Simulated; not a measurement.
# Ag12S4I4, a composed functional: a self-consistent calculation at fixed positions

Program: an electronic-structure code (development build), plane waves with its own PAW datasets. The cell is a slab in vacuum. It was generated, and needn't be a real material.

## Input

Lengths are in Å, energies in eV and positions fractional. Keys for the starting density, mixing and convergence are left out.

```yaml
crystal:
  lattice:
    - [4.896665, 0.0, 0.0]
    - [-0.018142, 4.802127, 0.0]
    - [0.0, 0.0, 30.579476]
  atoms:
    - { symbol: Ag, position: [0.039962, 0.484424, 0.117357] }
    - { symbol: Ag, position: [0.006308, 0.499647, 0.274255] }
    - { symbol: Ag, position: [0.0093, 0.486715, 0.431582] }
    - { symbol: Ag, position: [0.993848, 0.463657, 0.592446] }
    - { symbol: Ag, position: [0.502966, 0.981525, 0.119207] }
    - { symbol: Ag, position: [0.466151, 0.958856, 0.279609] }
    - { symbol: Ag, position: [0.513264, 0.95215, 0.433574] }
    - { symbol: Ag, position: [0.469122, 0.994613, 0.592808] }
    - { symbol: Ag, position: [0.477382, 0.473106, 0.040281] }
    - { symbol: Ag, position: [0.521225, 0.493974, 0.194098] }
    - { symbol: Ag, position: [0.506619, 0.491658, 0.357079] }
    - { symbol: Ag, position: [0.487355, 0.497209, 0.513337] }
    - { symbol: S, position: [0.468152, 0.458116, 0.117978] }
    - { symbol: S, position: [0.485373, 0.491883, 0.279539] }
    - { symbol: S, position: [0.468192, 0.494724, 0.42936] }
    - { symbol: S, position: [0.502074, 0.479485, 0.588828] }
    - { symbol: I, position: [0.989842, 0.013286, 0.038471] }
    - { symbol: I, position: [0.992267, 0.976095, 0.197828] }
    - { symbol: I, position: [0.958147, 0.981128, 0.355769] }
    - { symbol: I, position: [0.999196, 0.974643, 0.513345] }
kpoints:
  mp_grid: { grid: [4, 4, 1], shift: [0.0, 0.0, 0.0] }
magnetization:
  spin_polarized: false
scf:
  occupations: { method: fermi_dirac }
  lower_state_search: "off"
hamiltonian:
  pseudopotentials: { kind: paw }
  xc: { exchange: r2scan, correlation: pbe }
basis:
  ecutwfc: 500
```

## Result

- Free energy: -124976.5106 eV per cell, -6248.8255 eV per atom (its zero depends on the PAW datasets)
- Energy extrapolated to zero smearing: -124976.5101 eV per cell
- Valence electrons: 320
- k-points at the start of the run: 10
- Spin: not polarised

Electrons near each atom are the smooth valence density's integral over a sphere (radii in Å: Ag 1.40, S 1.32, I 1.40). The spheres may overlap, only waves up to 11 Å⁻¹ are summed, and the values aren't ionic charges.

| Atom | Electrons |
|---|---|
| Ag 1 | 18.20 |
| Ag 2 | 18.03 |
| Ag 3 | 18.07 |
| Ag 4 | 17.98 |
| Ag 5 | 18.07 |
| Ag 6 | 18.10 |
| Ag 7 | 18.12 |
| Ag 8 | 18.03 |
| Ag 9 | 17.89 |
| Ag 10 | 18.01 |
| Ag 11 | 18.22 |
| Ag 12 | 18.06 |
| S 13 | 5.95 |
| S 14 | 5.72 |
| S 15 | 5.88 |
| S 16 | 5.63 |
| I 17 | 15.07 |
| I 18 | 15.09 |
| I 19 | 15.11 |
| I 20 | 15.09 |

Long-wave Fourier components of the smooth valence density, as its integral over the cell times exp(-iG·r), in electrons:

| h k l | d, Å | Re | Im |
|---|---|---|---|
| 0 0 1 | 30.579 | -63.0 | -135 |
| 0 0 2 | 15.290 | 39.0 | -46.0 |
| 0 0 3 | 10.193 | -16.4 | -6.74 |
| 0 0 4 | 7.645 | -14.9 | -43.4 |
| 0 0 5 | 6.116 | 15.5 | -9.56 |
| 0 0 6 | 5.097 | -32.2 | 5.27 |
| 1 0 0 | 4.897 | -26.8 | -7.52 |
| 1 0 1 | 4.835 | 5.69 | 9.34 |
| 1 0 -1 | 4.835 | 7.04 | -13.2 |
| 0 1 0 | 4.802 | -27.7 | 2.85 |
| 0 1 1 | 4.744 | 13.3 | 5.51 |
| 0 1 -1 | 4.744 | -1.35 | -19.2 |
| 1 0 2 | 4.663 | -11.5 | 0.90 |
| 1 0 -2 | 4.663 | 4.28 | -6.93 |

This state isn't known to be the ground state.
